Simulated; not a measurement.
# SbMn2Na3O6, LDA: a self-consistent calculation at fixed positions

Program: an electronic-structure code (development build), plane waves with its own PAW datasets. The cell is disordered. It was generated, and needn't be a real material.

## Input

Lengths are in Å, energies in eV and positions fractional. Keys for the starting density, mixing and convergence are left out.

```yaml
crystal:
  lattice:
    - [5.167147, -0.913198, -0.548742]
    - [0.132056, 6.074062, -0.326758]
    - [1.106206, 0.344822, 4.57918]
  atoms:
    - { symbol: Sb, position: [0.579562, 0.451301, 0.763575] }
    - { symbol: Mn, position: [0.743987, 0.290964, 0.239602] }
    - { symbol: Mn, position: [0.501083, 0.803646, 0.083001] }
    - { symbol: Na, position: [0.231443, 0.15884, 0.151158] }
    - { symbol: Na, position: [0.923978, 0.729522, 0.345674] }
    - { symbol: Na, position: [0.862686, 0.093334, 0.730725] }
    - { symbol: O, position: [0.556608, 0.789423, 0.629117] }
    - { symbol: O, position: [0.461168, 0.503908, 0.340397] }
    - { symbol: O, position: [0.026252, 0.767144, 0.847776] }
    - { symbol: O, position: [0.185604, 0.516158, 0.552341] }
    - { symbol: O, position: [0.310774, 0.89023, 0.484837] }
    - { symbol: O, position: [0.108131, 0.494749, 0.035761] }
kpoints:
  mp_grid: { grid: [4, 3, 4], shift: [0.0, 0.5, 0.5] }
magnetization:
  spin_polarized: false
scf:
  occupations: { method: gaussian, width: 0.0422 }
  lower_state_search: "off"
hamiltonian:
  pseudopotentials: { kind: paw }
  xc: lda
basis:
  ecutwfc: 420
```

## Result

- Free energy: -21729.3207 eV per cell, -1810.7767 eV per atom (its zero depends on the PAW datasets)
- Energy extrapolated to zero smearing: -21729.3123 eV per cell
- Valence electrons: 108
- k-points at the start of the run: 24
- Spin: not polarised

Electrons near each atom are the smooth valence density's integral over a sphere (radii in Å: Sb 1.40, Mn 1.40, Na 1.40, O 0.95). The spheres may overlap, only waves up to 11 Å⁻¹ are summed, and the values aren't ionic charges.

| Atom | Electrons |
|---|---|
| Sb 1 | 13.15 |
| Mn 2 | 14.33 |
| Mn 3 | 14.26 |
| Na 4 | 8.54 |
| Na 5 | 8.69 |
| Na 6 | 8.53 |
| O 7 | 5.52 |
| O 8 | 5.55 |
| O 9 | 5.33 |
| O 10 | 5.36 |
| O 11 | 5.40 |
| O 12 | 5.37 |

Long-wave Fourier components of the smooth valence density, as its integral over the cell times exp(-iG·r), in electrons:

| h k l | d, Å | Re | Im |
|---|---|---|---|
| 0 1 0 | 6.013 | -11.4 | 7.61 |
| 1 0 0 | 5.181 | -11.5 | 7.02 |
| 0 0 1 | 4.687 | 3.53 | -8.57 |
| 1 -1 0 | 4.253 | -3.63 | 3.67 |
| 0 1 1 | 3.777 | -2.50 | -3.44 |
| 1 0 1 | 3.706 | -5.47 | -0.11 |
| 1 1 0 | 3.663 | 13.9 | -7.12 |
| 0 1 -1 | 3.621 | 7.40 | -2.34 |
| 1 0 -1 | 3.284 | 0.55 | -1.38 |
| 1 -1 1 | 3.263 | -6.30 | 13.6 |
| 1 1 1 | 3.057 | -14.0 | 2.50 |
| 1 -1 -1 | 3.048 | 4.29 | -4.90 |
| 0 2 0 | 3.007 | -10.9 | 9.44 |
| 1 -2 0 | 2.788 | 2.91 | 6.31 |

This state isn't known to be the ground state.
